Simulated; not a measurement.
# Cu2O4H4, PBE: a self-consistent calculation at fixed positions

Program: an electronic-structure code (development build), plane waves with its own PAW datasets. The cell matches entry 9007849 of the Crystallography Open Database, at 1.036 times its volume per atom.

## Input

Lengths are in Å, energies in eV and positions fractional. Keys for the starting density, mixing and convergence are left out.

```yaml
crystal:
  lattice:
    - [2.981853, 0.0, 0.0]
    - [1.490927, -5.358958, 0.0]
    - [0.0, 0.0, -5.318385]
  atoms:
    - { symbol: Cu, position: [0.182, 0.636, 0.75] }
    - { symbol: Cu, position: [0.818, 0.364, 0.25] }
    - { symbol: O, position: [0.5583, 0.8834, 0.7466] }
    - { symbol: O, position: [0.4417, 0.1166, 0.2466] }
    - { symbol: O, position: [0.7994, 0.4012, 0.8033] }
    - { symbol: O, position: [0.2006, 0.5988, 0.3033] }
    - { symbol: H, position: [0.5058, 0.9884, 0.5882] }
    - { symbol: H, position: [0.4942, 0.0116, 0.0882] }
    - { symbol: H, position: [0.9001, 0.1998, 0.8086] }
    - { symbol: H, position: [0.0999, 0.8002, 0.3086] }
kpoints:
  mp_grid: { grid: [6, 4, 4], shift: [0.5, 0.5, 0.5] }
magnetization:
  spin_polarized: false
scf:
  occupations: { method: fermi_dirac }
  lower_state_search: "off"
hamiltonian:
  pseudopotentials: { kind: paw }
  xc: pbe
basis:
  ecutwfc: 420
```

## Result

- Free energy: -15580.4952 eV per cell, -1558.0495 eV per atom (its zero depends on the PAW datasets)
- Energy extrapolated to zero smearing: -15580.4290 eV per cell
- Valence electrons: 66
- k-points at the start of the run: 24
- Spin: not polarised

Electrons near each atom are the smooth valence density's integral over a sphere (radii in Å: Cu 1.40, O 0.95, H 0.66). The spheres may overlap, only waves up to 11 Å⁻¹ are summed, and the values aren't ionic charges.

| Atom | Electrons |
|---|---|
| Cu 1 | 18.87 |
| Cu 2 | 18.87 |
| O 3 | 5.79 |
| O 4 | 5.79 |
| O 5 | 5.73 |
| O 6 | 5.73 |
| H 7 | 0.94 |
| H 8 | 0.94 |
| H 9 | 0.80 |
| H 10 | 0.80 |

Long-wave Fourier components of the smooth valence density, as its integral over the cell times exp(-iG·r), in electrons:

| h k l | d, Å | Re | Im |
|---|---|---|---|
| 0 1 0 | 5.359 | -21.4 | 0.00 |
| 0 1 1 | 3.775 | -23.9 | -2.60 |
| 0 1 -1 | 3.775 | 23.9 | -2.60 |
| 1 0 0 | 2.873 | 6.09 | 0.00 |
| 1 1 0 | 2.873 | 6.09 | 0.00 |
| 0 2 0 | 2.679 | -0.07 | 0.00 |
| 0 0 2 | 2.659 | -42.1 | 4.46 |
| 1 0 1 | 2.528 | 13.9 | 2.50 |
| 1 0 -1 | 2.528 | -13.9 | 2.50 |
| 1 1 1 | 2.528 | -13.9 | -2.50 |
| 1 1 -1 | 2.528 | 13.9 | -2.50 |
| 0 2 1 | 2.393 | 11.8 | 1.88 |
| 0 2 -1 | 2.393 | -11.8 | 1.88 |
| 0 1 2 | 2.382 | 16.1 | -4.44 |

This state isn't known to be the ground state.
